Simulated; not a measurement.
# F11NaZr2Ag, PBE: a self-consistent calculation at fixed positions

Program: an electronic-structure code (development build), plane waves with its own PAW datasets. The cell is strained, with displaced atoms. It was generated, and needn't be a real material.

## Input

Lengths are in Å, energies in eV and positions fractional. Keys for the starting density, mixing and convergence are left out.

```yaml
crystal:
  lattice:
    - [7.709826, 0.05677, -0.111425]
    - [-0.607613, 5.619638, 0.005026]
    - [-2.204028, -1.890985, 5.156051]
  atoms:
    - { symbol: F, position: [0.342493, 0.73609, 0.594215] }
    - { symbol: F, position: [0.660132, 0.265447, 0.395528] }
    - { symbol: F, position: [0.009264, 0.338875, 0.340875] }
    - { symbol: F, position: [0.988115, 0.667424, 0.650357] }
    - { symbol: Na, position: [0.991872, 0.99896, 0.997753] }
    - { symbol: F, position: [0.503553, 0.492547, 0.000899] }
    - { symbol: F, position: [0.310699, 0.222451, 0.515126] }
    - { symbol: F, position: [0.684726, 0.777733, 0.470834] }
    - { symbol: Zr, position: [0.229349, 0.505295, 0.734602] }
    - { symbol: Zr, position: [0.768777, 0.50159, 0.263612] }
    - { symbol: F, position: [0.114929, 0.26493, 0.841645] }
    - { symbol: F, position: [0.89502, 0.744292, 0.165805] }
    - { symbol: F, position: [0.718259, 0.204721, 0.948506] }
    - { symbol: F, position: [0.289317, 0.800998, 0.057718] }
    - { symbol: Ag, position: [0.492511, 0.997817, 0.481719] }
kpoints:
  mp_grid: { grid: [3, 4, 4], shift: [0.5, 0.5, 0.0] }
magnetization:
  spin_polarized: false
scf:
  occupations: { method: methfessel_paxton, width: 0.1117 }
  lower_state_search: "off"
hamiltonian:
  pseudopotentials: { kind: paw }
  xc: pbe
basis:
  ecutwfc: 420
```

## Result

- Free energy: -26351.9580 eV per cell, -1756.7972 eV per atom (its zero depends on the PAW datasets)
- Energy extrapolated to zero smearing: -26351.9532 eV per cell
- Valence electrons: 129
- k-points at the start of the run: 24
- Spin: not polarised

Electrons near each atom are the smooth valence density's integral over a sphere (radii in Å: F 0.96, Na 1.40, Zr 1.40, Ag 1.40). The spheres may overlap, only waves up to 11 Å⁻¹ are summed, and the values aren't ionic charges.

| Atom | Electrons |
|---|---|
| F 1 | 6.73 |
| F 2 | 6.74 |
| F 3 | 6.78 |
| F 4 | 6.78 |
| Na 5 | 8.33 |
| F 6 | 6.79 |
| F 7 | 6.74 |
| F 8 | 6.75 |
| Zr 9 | 10.49 |
| Zr 10 | 10.66 |
| F 11 | 6.75 |
| F 12 | 6.75 |
| F 13 | 6.73 |
| F 14 | 6.74 |
| Ag 15 | 18.01 |

Long-wave Fourier components of the smooth valence density, as its integral over the cell times exp(-iG·r), in electrons:

| h k l | d, Å | Re | Im |
|---|---|---|---|
| 1 0 0 | 6.911 | -4.88 | -0.34 |
| 1 0 -1 | 5.382 | -4.57 | -0.59 |
| 0 1 0 | 5.280 | -2.79 | 0.42 |
| 0 0 1 | 5.122 | -14.8 | -3.31 |
| 1 -1 0 | 4.769 | -14.4 | -0.62 |
| 0 1 -1 | 4.539 | -7.10 | 0.40 |
| 1 1 -1 | 4.161 | 56.3 | -0.74 |
| 1 1 0 | 3.790 | -8.34 | -0.43 |
| 2 0 -1 | 3.706 | -9.58 | 0.77 |
| 1 -1 1 | 3.510 | 3.50 | 2.17 |
| 1 -1 -1 | 3.471 | 36.2 | -0.97 |
| 1 0 1 | 3.459 | 42.1 | 2.98 |
| 2 0 0 | 3.456 | 3.70 | 1.99 |
| 2 -1 0 | 3.263 | 36.2 | 1.66 |

This state isn't known to be the ground state.
